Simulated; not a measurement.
# CH4, ωPBEh: a self-consistent calculation at fixed positions

Program: an electronic-structure code (development build), plane waves with its own PAW datasets. The system is an isolated atom, molecule or cluster in a periodic box.

## Input

Lengths are in Å, energies in eV and positions fractional. Keys for the starting density, mixing and convergence are left out.

```yaml
crystal:
  lattice:
    - [10.721403, 0.0, 0.0]
    - [0.0, 11.730964, 0.0]
    - [0.0, 0.0, 11.075421]
  atoms:
    - { symbol: C, position: [0.501040987, 0.503050002, 0.50397734], spin: 1.0 }
    - { symbol: H, position: [0.558250669, 0.567265773, 0.472424761] }
    - { symbol: H, position: [0.447213074, 0.465103, 0.42672166] }
    - { symbol: H, position: [0.560056488, 0.432734227, 0.525040146] }
    - { symbol: H, position: [0.439943512, 0.527917383, 0.57327834] }
kpoints:
  mp_grid: { grid: [1, 1, 1], shift: [0, 0, 0] }
magnetization:
  spin_polarized: true
scf:
  occupations: { method: fermi_dirac }
hamiltonian:
  pseudopotentials: { kind: paw }
  xc: wpbeh
basis:
  ecutwfc: 420
total_charge: 1
```

## Result

- Free energy: -304.1987 eV per cell, -60.8397 eV per atom (its zero depends on the PAW datasets)
- Energy extrapolated to zero smearing: -304.1987 eV per cell
- Valence electrons: 7
- k-points at the start of the run: 1
- Spin: collinear
- Total spin moment of the cell: about 1.0 μB

Electrons near each atom are the smooth valence density's integral over a sphere (radii in Å: C 1.06, H 0.66). The spheres may overlap, only waves up to 11 Å⁻¹ are summed, and the values aren't ionic charges. The spin moments are the program's own, from other spheres that don't overlap.

| Atom | Electrons | Spin moment, μB |
|---|---|---|
| C 1 | 4.50 | 0.10 |
| H 2 | 0.93 | 0.00 |
| H 3 | 0.65 | 0.18 |
| H 4 | 0.78 | 0.11 |
| H 5 | 0.89 | 0.01 |

Long-wave Fourier components of the smooth valence density, as its integral over the cell times exp(-iG·r), in electrons:

| h k l | d, Å | Re | Im |
|---|---|---|---|
| 0 1 0 | 11.731 | -6.64 | 0.10 |
| 0 0 1 | 11.075 | -6.63 | 0.13 |
| 1 0 0 | 10.721 | -6.58 | 0.07 |
| 0 1 1 | 8.053 | 6.26 | -0.23 |
| 0 1 -1 | 8.053 | 6.32 | 0.03 |
| 1 1 0 | 7.914 | 6.24 | -0.13 |
| 1 -1 0 | 7.914 | 6.26 | 0.06 |
| 1 0 1 | 7.703 | 6.31 | -0.22 |
| 1 0 -1 | 7.703 | 6.17 | 0.01 |
| 1 1 1 | 6.439 | -5.95 | 0.34 |
| 1 1 -1 | 6.439 | -5.87 | -0.02 |
| 1 -1 1 | 6.439 | -6.03 | 0.03 |
| 1 -1 -1 | 6.439 | -5.84 | -0.08 |
| 0 2 0 | 5.865 | 5.67 | -0.19 |

This state isn't known to be the ground state.
